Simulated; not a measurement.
# CoClNa3, a composed functional: a self-consistent calculation at fixed positions

Program: an electronic-structure code (development build), plane waves with its own PAW datasets. The cell is a known structure type with other elements put in, at an estimated volume. It was generated, and needn't be a real material.

## Input

Lengths are in Å, energies in eV and positions fractional. Keys for the starting density, mixing and convergence are left out.

```yaml
crystal:
  lattice:
    - [4.51014849, 0.0, 0.0]
    - [0.0, 4.51014849, 0.0]
    - [0.0, 0.0, 4.51014849]
  atoms:
    - { symbol: Co, position: [0.0, 0.0, 0.0], spin: 3.0 }
    - { symbol: Cl, position: [0.5, 0.5, 0.5] }
    - { symbol: Na, position: [0.5, 0.0, 0.0] }
    - { symbol: Na, position: [0.0, 0.5, 0.0] }
    - { symbol: Na, position: [0.0, 0.0, 0.5] }
kpoints:
  mp_grid: { grid: [4, 4, 4], shift: [0, 0, 0] }
magnetization:
  spin_polarized: true
scf:
  occupations: { method: fermi_dirac }
hamiltonian:
  pseudopotentials: { kind: paw }
  xc:
    exchange: pbe
    correlation: pbe
    exx: { coeff: 0.151, omega: 0.215 }
basis:
  ecutwfc: 420
```

## Result

- Free energy: -10660.8553 eV per cell, -2132.1711 eV per atom (its zero depends on the PAW datasets)
- Energy extrapolated to zero smearing: -10660.8401 eV per cell
- Valence electrons: 51
- k-points at the start of the run: 10
- Spin: collinear
- Total spin moment of the cell: about 1.1 μB

Electrons near each atom are the smooth valence density's integral over a sphere (radii in Å: Co 1.39, Cl 1.28, Na 1.40). The spheres may overlap, only waves up to 11 Å⁻¹ are summed, and the values aren't ionic charges. The spin moments are the program's own, from other spheres that don't overlap.

| Atom | Electrons | Spin moment, μB |
|---|---|---|
| Co 1 | 16.84 | 1.10 |
| Cl 2 | 6.19 | -0.01 |
| Na 3 | 8.63 | 0.00 |
| Na 4 | 8.58 | 0.01 |
| Na 5 | 8.63 | 0.00 |

Long-wave Fourier components of the smooth valence density, as its integral over the cell times exp(-iG·r), in electrons:

| h k l | d, Å | Re | Im |
|---|---|---|---|
| 0 0 1 | 4.510 | 17.3 | 0.00 |
| 0 1 0 | 4.510 | 17.4 | 0.00 |
| 1 0 0 | 4.510 | 17.3 | 0.00 |
| 0 1 1 | 3.189 | 10.3 | 0.00 |
| 0 1 -1 | 3.189 | 10.3 | 0.00 |
| 1 0 1 | 3.189 | 10.2 | 0.00 |
| 1 0 -1 | 3.189 | 10.2 | 0.00 |
| 1 1 0 | 3.189 | 10.3 | 0.00 |
| 1 -1 0 | 3.189 | 10.3 | 0.00 |
| 1 1 1 | 2.604 | -9.66 | 0.00 |
| 1 1 -1 | 2.604 | -9.66 | 0.00 |
| 1 -1 1 | 2.604 | -9.66 | 0.00 |
| 1 -1 -1 | 2.604 | -9.66 | 0.00 |
| 0 0 2 | 2.255 | 29.9 | 0.00 |

This state isn't known to be the ground state.
